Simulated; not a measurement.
# Si4Nd2, a composed functional: a self-consistent calculation at fixed positions

Program: an electronic-structure code (development build), plane waves with its own PAW datasets. The cell is a known structure type with other elements put in, then strained and with its atoms displaced. It was generated, and needn't be a real material.

## Input

Lengths are in Å, energies in eV and positions fractional. Keys for the starting density, mixing and convergence are left out.

```yaml
crystal:
  lattice:
    - [-0.105537, 4.153498, 0.00763]
    - [6.732394, -2.248137, -0.07182]
    - [0.043347, -0.007899, -4.373747]
  atoms:
    - { symbol: Si, position: [0.271543, 0.372647, 0.469947] }
    - { symbol: Si, position: [0.842773, 0.6283, 0.411667] }
    - { symbol: Nd, position: [0.3719, 0.70601, 0.955279] }
    - { symbol: Nd, position: [0.718829, 0.267985, 0.985517] }
    - { symbol: Si, position: [0.532052, 0.042538, 0.466512] }
    - { symbol: Si, position: [0.000777, 0.9945, 0.990948] }
kpoints:
  mp_grid: { grid: [5, 3, 4], shift: [0.5, 0.5, 0.5] }
magnetization:
  spin_polarized: false
scf:
  occupations: { method: fermi_dirac }
  lower_state_search: "off"
hamiltonian:
  pseudopotentials: { kind: paw }
  xc:
    exchange: { pbe: { weight: 1.0, kappa: 1.166, mu: 0.1754 } }
    correlation: pbesol
basis:
  ecutwfc: 420
```

## Result

- Free energy: -17123.9613 eV per cell, -2853.9935 eV per atom (its zero depends on the PAW datasets)
- Energy extrapolated to zero smearing: -17123.5262 eV per cell
- Valence electrons: 44
- k-points at the start of the run: 30
- Spin: not polarised

Electrons near each atom are the smooth valence density's integral over a sphere (radii in Å: Si 1.40, Nd 1.40). The spheres may overlap, only waves up to 11 Å⁻¹ are summed, and the values aren't ionic charges.

| Atom | Electrons |
|---|---|
| Si 1 | 3.21 |
| Si 2 | 3.22 |
| Nd 3 | 11.68 |
| Nd 4 | 11.85 |
| Si 5 | 3.22 |
| Si 6 | 3.28 |

Long-wave Fourier components of the smooth valence density, as its integral over the cell times exp(-iG·r), in electrons:

| h k l | d, Å | Re | Im |
|---|---|---|---|
| 0 1 0 | 6.672 | -2.70 | -1.09 |
| 0 0 1 | 4.373 | 14.6 | 1.54 |
| 1 -1 0 | 4.021 | -10.9 | 4.04 |
| 1 0 0 | 3.906 | -6.90 | 2.41 |
| 0 1 1 | 3.691 | -1.84 | 0.04 |
| 0 1 -1 | 3.624 | 0.44 | 0.14 |
| 0 2 0 | 3.336 | -11.1 | -2.92 |
| 1 -2 0 | 3.114 | 7.12 | -4.18 |
| 1 -1 -1 | 2.973 | -6.39 | 5.12 |
| 1 1 0 | 2.960 | 10.4 | -1.26 |
| 1 -1 1 | 2.947 | -9.87 | 2.26 |
| 1 0 1 | 2.918 | -2.80 | 0.56 |
| 1 0 -1 | 2.909 | -4.81 | 3.17 |
| 0 2 1 | 2.678 | -9.45 | -3.14 |

This state isn't known to be the ground state.
